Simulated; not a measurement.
# Pd6Sm2, PBE +U: a self-consistent calculation at fixed positions

Program: an electronic-structure code (development build), plane waves with its own PAW datasets. The cell is a known structure type with other elements put in, at an estimated volume. It was generated, and needn't be a real material.

## Input

Lengths are in Å, energies in eV and positions fractional. Keys for the starting density, mixing and convergence are left out.

```yaml
crystal:
  lattice:
    - [8.394158, 0.0, 0.0]
    - [0.0, 4.197079, 0.0]
    - [0.0, 0.0, 4.197079]
  atoms:
    - { symbol: Pd, position: [0.0, 0.5, 0.5], spin: 1, spin_axis: [0.44721, 0.0, 0.89443] }
    - { symbol: Pd, position: [0.5, 0.5, 0.5], spin: 1, spin_axis: [0.44721, 0.0, -0.89443] }
    - { symbol: Pd, position: [0.25, 0.0, 0.5], spin: 1, spin_axis: [0.44721, 0.0, 0.89443] }
    - { symbol: Pd, position: [0.75, 0.0, 0.5], spin: 1, spin_axis: [0.44721, 0.0, -0.89443] }
    - { symbol: Pd, position: [0.25, 0.5, 0.0], spin: 1, spin_axis: [0.44721, 0.0, 0.89443] }
    - { symbol: Pd, position: [0.75, 0.5, 0.0], spin: 1, spin_axis: [0.44721, 0.0, -0.89443] }
    - { symbol: Sm, position: [0.0, 0.0, 0.0], spin: 5, spin_axis: [0.44721, 0.0, 0.89443] }
    - { symbol: Sm, position: [0.5, 0.0, 0.0], spin: 5, spin_axis: [0.44721, 0.0, -0.89443] }
kpoints:
  mp_grid: { grid: [2, 4, 4], shift: [0.0, 0.5, 0.5] }
magnetization:
  noncollinear: true
  spin_orbit: false
scf:
  occupations: { method: fermi_dirac }
hamiltonian:
  pseudopotentials: { kind: paw }
  xc: pbe
  hubbard:
    sites: [{ species: Sm, l: f, u_eff: 4.03 }]
    projectors: all-electron-ortho-atomic
basis:
  ecutwfc: 420
```

## Result

- Free energy: -58329.7998 eV per cell, -7291.2250 eV per atom (its zero depends on the PAW datasets)
- Energy extrapolated to zero smearing: -58329.6900 eV per cell
- Valence electrons: 140
- k-points at the start of the run: 32 (the crystal's symmetry wasn't imposed)
- Spin: spinor wavefunctions
- Total spin moment of the cell: about (2.1, 0.0, 0.0) μB

Electrons near each atom are the smooth valence density's integral over a sphere (radii in Å: Pd 1.40, Sm 1.40). The spheres may overlap, only waves up to 11 Å⁻¹ are summed, and the values aren't ionic charges. The spin moments are the program's own, under a smooth weight round each atom that overlaps its neighbours', so an atom can show some of a neighbour's spin and they needn't add up to the total.

| Atom | Electrons | Spin moment (x, y, z), μB |
|---|---|---|
| Pd 1 | 17.25 | -0.01, 0.00, -0.03 |
| Pd 2 | 17.25 | -0.01, 0.00, 0.03 |
| Pd 3 | 17.26 | -0.01, 0.00, 0.00 |
| Pd 4 | 17.26 | -0.01, 0.00, 0.00 |
| Pd 5 | 17.26 | -0.01, 0.00, 0.00 |
| Pd 6 | 17.26 | -0.01, 0.00, 0.00 |
| Sm 7 | 13.76 | 1.02, 0.00, 4.80 |
| Sm 8 | 13.76 | 1.02, 0.00, -4.80 |

Eigenvalues of the Hubbard occupation matrices (spin and orbital together):

- Sm 7 4f: 0.01 0.01 0.01 0.01 0.01 0.01 0.01 0.03 0.15 1.00 1.00 1.00 1.00 1.00
- Sm 8 4f: 0.01 0.01 0.01 0.01 0.01 0.01 0.01 0.03 0.15 1.00 1.00 1.00 1.00 1.00

Long-wave Fourier components of the smooth valence density, as its integral over the cell times exp(-iG·r), in electrons:

| h k l | d, Å | Re | Im |
|---|---|---|---|
| 0 0 1 | 4.197 | -6.20 | 0.00 |
| 0 1 0 | 4.197 | -6.20 | 0.00 |
| 2 0 0 | 4.197 | -6.18 | 0.00 |
| 0 1 1 | 2.968 | -6.09 | 0.00 |
| 0 1 -1 | 2.968 | -6.09 | 0.00 |
| 2 0 1 | 2.968 | -6.05 | 0.00 |
| 2 0 -1 | 2.968 | -6.05 | 0.00 |
| 2 1 0 | 2.968 | -6.05 | 0.00 |
| 2 -1 0 | 2.968 | -6.05 | 0.00 |
| 2 1 1 | 2.423 | 70.5 | 0.00 |
| 2 1 -1 | 2.423 | 70.5 | 0.00 |
| 2 -1 1 | 2.423 | 70.5 | 0.00 |
| 2 -1 -1 | 2.423 | 70.5 | 0.00 |
| 0 0 2 | 2.099 | 58.6 | 0.00 |

This state isn't known to be the ground state. An open f shell has many self-consistent states, and a run often ends in a higher one.
